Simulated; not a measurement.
# F8Ag4O8S2Ni2, a composed functional: a self-consistent calculation at fixed positions

Program: an electronic-structure code (development build), plane waves with its own PAW datasets. The cell is a stack of two films. It was generated, and needn't be a real material.

## Input

Lengths are in Å, energies in eV and positions fractional. Keys for the starting density, mixing and convergence are left out.

```yaml
crystal:
  lattice:
    - [4.943495, 0.002531, 0.003243]
    - [0.003077, 6.012974, 0.041954]
    - [0.006851, 0.07291, 10.456279]
  atoms:
    - { symbol: F, position: [0.442143, 0.031611, 0.065884] }
    - { symbol: F, position: [0.940669, 0.909498, 0.211078] }
    - { symbol: F, position: [0.073725, 0.525662, 0.48193] }
    - { symbol: F, position: [0.585896, 0.398216, 0.338343] }
    - { symbol: F, position: [0.080064, 0.404905, 0.210337] }
    - { symbol: F, position: [0.572268, 0.524786, 0.073291] }
    - { symbol: F, position: [0.447598, 0.901567, 0.339584] }
    - { symbol: F, position: [0.944064, 0.026403, 0.480264] }
    - { symbol: Ag, position: [0.267604, 0.726716, 0.139953] }
    - { symbol: Ag, position: [0.757157, 0.213315, 0.134805] }
    - { symbol: Ag, position: [0.251369, 0.221854, 0.415865] }
    - { symbol: Ag, position: [0.756215, 0.72642, 0.416944] }
    - { symbol: O, position: [0.174816, 0.337988, 0.687498] }
    - { symbol: O, position: [0.889712, 0.843897, 0.89518] }
    - { symbol: O, position: [0.8831, 0.429927, 0.891914] }
    - { symbol: O, position: [0.194329, 0.951701, 0.681563] }
    - { symbol: S, position: [0.017288, 0.146811, 0.635997] }
    - { symbol: S, position: [0.035724, 0.653783, 0.936304] }
    - { symbol: Ni, position: [0.535374, 0.394576, 0.795398] }
    - { symbol: Ni, position: [0.517599, 0.894353, 0.789509] }
    - { symbol: O, position: [0.71347, 0.14526, 0.687941] }
    - { symbol: O, position: [0.358844, 0.648647, 0.882837] }
    - { symbol: O, position: [0.656942, 0.646038, 0.672114] }
    - { symbol: O, position: [0.426098, 0.155654, 0.905871] }
kpoints:
  mp_grid: { grid: [4, 3, 2], shift: [0.0, 0.0, 0.5] }
magnetization:
  spin_polarized: false
scf:
  occupations: { method: fermi_dirac }
  lower_state_search: "off"
hamiltonian:
  pseudopotentials: { kind: paw }
  xc:
    exchange: { pbe: { weight: 1.0, kappa: 1.029, mu: 0.2376 } }
    correlation: pbe
basis:
  ecutwfc: 420
```

## Result

- Free energy: -54967.7015 eV per cell, -2290.3209 eV per atom (its zero depends on the PAW datasets)
- Energy extrapolated to zero smearing: -54967.4478 eV per cell
- Valence electrons: 228
- k-points at the start of the run: 12
- Spin: not polarised

Electrons near each atom are the smooth valence density's integral over a sphere (radii in Å: F 0.96, Ag 1.40, O 0.95, S 1.32, Ni 1.38). The spheres may overlap, only waves up to 11 Å⁻¹ are summed, and the values aren't ionic charges.

| Atom | Electrons |
|---|---|
| F 1 | 6.64 |
| F 2 | 6.66 |
| F 3 | 6.65 |
| F 4 | 6.64 |
| F 5 | 6.65 |
| F 6 | 6.67 |
| F 7 | 6.67 |
| F 8 | 6.75 |
| Ag 9 | 18.03 |
| Ag 10 | 17.93 |
| Ag 11 | 18.02 |
| Ag 12 | 17.95 |
| O 13 | 5.84 |
| O 14 | 5.97 |
| O 15 | 5.71 |
| O 16 | 5.84 |
| S 17 | 8.21 |
| S 18 | 7.82 |
| Ni 19 | 17.79 |
| Ni 20 | 17.74 |
| O 21 | 5.78 |
| O 22 | 5.73 |
| O 23 | 5.39 |
| O 24 | 5.43 |

Long-wave Fourier components of the smooth valence density, as its integral over the cell times exp(-iG·r), in electrons:

| h k l | d, Å | Re | Im |
|---|---|---|---|
| 0 0 1 | 10.456 | 6.38 | -2.74 |
| 0 1 0 | 6.013 | 2.09 | -0.98 |
| 0 1 1 | 5.244 | -3.40 | 6.84 |
| 0 0 2 | 5.228 | -19.5 | 14.5 |
| 0 1 -1 | 5.181 | -8.04 | 5.76 |
| 1 0 0 | 4.944 | -23.6 | 4.53 |
| 1 0 1 | 4.471 | -25.0 | -20.2 |
| 1 0 -1 | 4.467 | -17.0 | 24.1 |
| 0 1 2 | 3.973 | -10.3 | -4.49 |
| 0 1 -2 | 3.918 | 4.31 | 10.9 |
| 1 1 0 | 3.820 | -1.02 | -3.73 |
| 1 -1 0 | 3.817 | 0.38 | -0.60 |
| 1 1 1 | 3.600 | 39.8 | 2.14 |
| 1 -1 -1 | 3.594 | -46.5 | -10.5 |

This state isn't known to be the ground state.
